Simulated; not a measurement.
# LuO6RuBa2, a composed functional: a self-consistent calculation at fixed positions

Program: an electronic-structure code (development build), plane waves with its own PAW datasets. The cell is a slab in vacuum. It was generated, and needn't be a real material.

## Input

Lengths are in Å, energies in eV and positions fractional. Keys for the starting density, mixing and convergence are left out.

```yaml
crystal:
  lattice:
    - [6.033388, 0.0, 0.0]
    - [3.034157, -5.210625, 0.0]
    - [0.0, 0.0, 15.642329]
  atoms:
    - { symbol: Lu, position: [0.11501, 0.144022, 0.126623] }
    - { symbol: O, position: [0.469366, 0.951144, 0.207343] }
    - { symbol: O, position: [0.943772, 0.495277, 0.208939] }
    - { symbol: O, position: [0.775496, 0.308062, 0.033672] }
    - { symbol: O, position: [0.29988, 0.7724, 0.041964] }
    - { symbol: O, position: [0.281652, 0.322593, 0.042136] }
    - { symbol: O, position: [0.942063, 0.950824, 0.208757] }
    - { symbol: Ru, position: [0.777076, 0.801627, 0.281857] }
    - { symbol: Ba, position: [0.454042, 0.475783, 0.194352] }
    - { symbol: Ba, position: [0.799251, 0.789022, 0.035723] }
kpoints:
  mp_grid: { grid: [4, 4, 1], shift: [0.0, 0.0, 0.0] }
magnetization:
  spin_polarized: false
scf:
  occupations: { method: fermi_dirac }
  lower_state_search: "off"
hamiltonian:
  pseudopotentials: { kind: paw }
  xc: { exchange: { pbe: 0.47, rpbe: 0.53 }, correlation: pbesol }
basis:
  ecutwfc: 420
```

## Result

- Free energy: -35992.4754 eV per cell, -3599.2475 eV per atom (its zero depends on the PAW datasets)
- Energy extrapolated to zero smearing: -35992.2315 eV per cell
- Valence electrons: 97
- k-points at the start of the run: 10
- Spin: not polarised

Electrons near each atom are the smooth valence density's integral over a sphere (radii in Å: Lu 1.40, O 0.95, Ru 1.40, Ba 1.40). The spheres may overlap, only waves up to 11 Å⁻¹ are summed, and the values aren't ionic charges.

| Atom | Electrons |
|---|---|
| Lu 1 | 23.01 |
| O 2 | 5.59 |
| O 3 | 5.60 |
| O 4 | 5.41 |
| O 5 | 5.40 |
| O 6 | 5.44 |
| O 7 | 5.57 |
| Ru 8 | 15.10 |
| Ba 9 | 7.34 |
| Ba 10 | 7.29 |

Long-wave Fourier components of the smooth valence density, as its integral over the cell times exp(-iG·r), in electrons:

| h k l | d, Å | Re | Im |
|---|---|---|---|
| 0 0 1 | 15.642 | 48.8 | -65.5 |
| 0 0 2 | 7.821 | -12.4 | -43.6 |
| 1 1 0 | 5.229 | -12.6 | -12.1 |
| 0 0 3 | 5.214 | -8.21 | -4.05 |
| 1 0 0 | 5.214 | 17.1 | 0.57 |
| 0 1 0 | 5.211 | 13.9 | -0.68 |
| 1 1 1 | 4.959 | -5.29 | -1.76 |
| 1 1 -1 | 4.959 | 9.46 | -26.1 |
| 1 0 1 | 4.946 | 12.9 | -24.0 |
| 1 0 -1 | 4.946 | 6.45 | 1.06 |
| 0 1 1 | 4.944 | 8.04 | -24.1 |
| 0 1 -1 | 4.944 | 2.59 | -0.38 |
| 1 1 2 | 4.347 | -9.63 | -8.25 |
| 1 1 -2 | 4.347 | 31.9 | -1.05 |

This state isn't known to be the ground state.
